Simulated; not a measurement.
# Ga2S4B, r2SCAN: a self-consistent calculation at fixed positions

Program: an electronic-structure code (development build), plane waves with its own PAW datasets. The cell is a crystal's, with a point defect. It was generated, and needn't be a real material.

## Input

Lengths are in Å, energies in eV and positions fractional. Keys for the starting density, mixing and convergence are left out.

```yaml
crystal:
  lattice:
    - [0.117993, 5.448742, -0.096836]
    - [5.348854, 0.117993, -0.144079]
    - [2.863575, 2.870843, -5.050557]
  atoms:
    - { symbol: Ga, position: [0.503091, 0.491326, 0.004174] }
    - { symbol: Ga, position: [0.746117, 0.253239, 0.499351] }
    - { symbol: S, position: [0.994609, 0.006192, 0.000427] }
    - { symbol: S, position: [0.395093, 0.403739, 0.726012] }
    - { symbol: S, position: [0.590094, 0.120639, 0.282331] }
    - { symbol: B, position: [0.876957, 0.870438, 0.721899] }
    - { symbol: S, position: [0.120938, 0.60278, 0.287076] }
kpoints:
  mp_grid: { grid: [4, 4, 4], shift: [0.5, 0.5, 0.5] }
magnetization:
  spin_polarized: false
scf:
  occupations: { method: gaussian, width: 0.075 }
  lower_state_search: "off"
hamiltonian:
  pseudopotentials: { kind: paw }
  xc: r2scan
total_charge: -2
basis:
  ecutwfc: 500
```

## Result

- Free energy: -11344.4820 eV per cell, -1620.6403 eV per atom (its zero depends on the PAW datasets)
- Energy extrapolated to zero smearing: -11344.4768 eV per cell
- Valence electrons: 55
- k-points at the start of the run: 32
- Spin: not polarised

Electrons near each atom are the smooth valence density's integral over a sphere (radii in Å: Ga 1.40, S 1.32, B 1.15). The spheres may overlap, only waves up to 11 Å⁻¹ are summed, and the values aren't ionic charges.

| Atom | Electrons |
|---|---|
| Ga 1 | 12.49 |
| Ga 2 | 12.65 |
| S 3 | 5.34 |
| S 4 | 5.55 |
| S 5 | 5.56 |
| B 6 | 2.44 |
| S 7 | 5.54 |

Long-wave Fourier components of the smooth valence density, as its integral over the cell times exp(-iG·r), in electrons:

| h k l | d, Å | Re | Im |
|---|---|---|---|
| 0 0 1 | 4.923 | 1.31 | -2.28 |
| 1 0 1 | 4.833 | -5.67 | -11.2 |
| 0 1 1 | 4.800 | -5.61 | 8.83 |
| 1 0 0 | 4.697 | -9.20 | 9.49 |
| 0 1 0 | 4.594 | -9.14 | -12.7 |
| 1 1 1 | 3.895 | 5.47 | 0.11 |
| 1 -1 0 | 3.733 | 1.81 | -1.06 |
| 1 1 2 | 3.151 | 20.7 | -10.1 |
| 1 -1 -1 | 2.994 | 21.4 | -8.91 |
| 1 1 0 | 2.966 | 20.2 | 9.12 |
| 1 -1 1 | 2.956 | 20.7 | 8.40 |
| 0 1 2 | 2.863 | -5.35 | -8.15 |
| 1 0 2 | 2.853 | -5.23 | 10.6 |
| 1 0 -1 | 2.769 | -6.35 | -7.60 |

This state isn't known to be the ground state.
